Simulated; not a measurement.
# Sb2Au2Eu2, PBE: a self-consistent calculation at fixed positions

Program: an electronic-structure code (development build), plane waves with its own PAW datasets. The cell matches entry 7209387 of the Crystallography Open Database, at 0.993 times its volume per atom.

## Input

Lengths are in Å, energies in eV and positions fractional. Keys for the starting density, mixing and convergence are left out.

```yaml
crystal:
  lattice:
    - [4.65844057, 0.0, 0.0]
    - [-2.32922029, 4.03432527, 0.0]
    - [0.0, 0.0, 8.46680803]
  atoms:
    - { symbol: Sb, position: [0.3333, 0.6667, 0.25] }
    - { symbol: Sb, position: [0.6666, 0.3333, 0.75] }
    - { symbol: Au, position: [0.3333, 0.6667, 0.75] }
    - { symbol: Au, position: [0.6666, 0.3333, 0.25] }
    - { symbol: Eu, position: [0.0, 0.0, 0.0] }
    - { symbol: Eu, position: [0.0, 0.0, 0.5] }
kpoints:
  mp_grid: { grid: [5, 5, 2], shift: [0.0, 0.0, 0.0] }
magnetization:
  spin_polarized: true
scf:
  occupations: { method: fermi_dirac, width: 0.0157 }
hamiltonian:
  pseudopotentials: { kind: paw }
  xc: pbe
basis:
  ecutwfc: 420
```

## Result

- Free energy: -56805.7713 eV per cell, -9467.6286 eV per atom (its zero depends on the PAW datasets)
- Energy extrapolated to zero smearing: -56805.7705 eV per cell
- Valence electrons: 102
- k-points at the start of the run: 18
- Spin: collinear
- Total spin moment of the cell: about 13.9 μB

Electrons near each atom are the smooth valence density's integral over a sphere (radii in Å: Sb 1.40, Au 1.40, Eu 1.40). The spheres may overlap, only waves up to 11 Å⁻¹ are summed, and the values aren't ionic charges. The spin moments are the program's own, from other spheres that don't overlap.

| Atom | Electrons | Spin moment, μB |
|---|---|---|
| Sb 1 | 13.27 | -0.03 |
| Sb 2 | 13.27 | -0.03 |
| Au 3 | 17.94 | -0.01 |
| Au 4 | 17.94 | -0.01 |
| Eu 5 | 14.76 | 6.84 |
| Eu 6 | 14.76 | 6.84 |

Long-wave Fourier components of the smooth valence density, as its integral over the cell times exp(-iG·r), in electrons:

| h k l | d, Å | Re | Im |
|---|---|---|---|
| 0 0 2 | 4.233 | -27.2 | 0.00 |
| 1 0 0 | 4.034 | -1.37 | -0.01 |
| 1 -1 0 | 4.034 | -1.37 | -0.01 |
| 0 1 0 | 4.034 | -1.36 | 0.00 |
| 1 0 1 | 3.642 | 5.68 | 0.00 |
| 1 0 -1 | 3.642 | -5.68 | 0.00 |
| 1 -1 1 | 3.642 | -5.68 | 0.00 |
| 1 -1 -1 | 3.642 | 5.68 | 0.00 |
| 0 1 1 | 3.642 | -5.68 | 0.00 |
| 0 1 -1 | 3.642 | 5.68 | 0.00 |
| 1 0 2 | 2.921 | 39.1 | 0.01 |
| 1 0 -2 | 2.921 | 39.1 | 0.01 |
| 1 -1 2 | 2.921 | 39.1 | 0.01 |
| 1 -1 -2 | 2.921 | 39.1 | 0.01 |

This state isn't known to be the ground state.
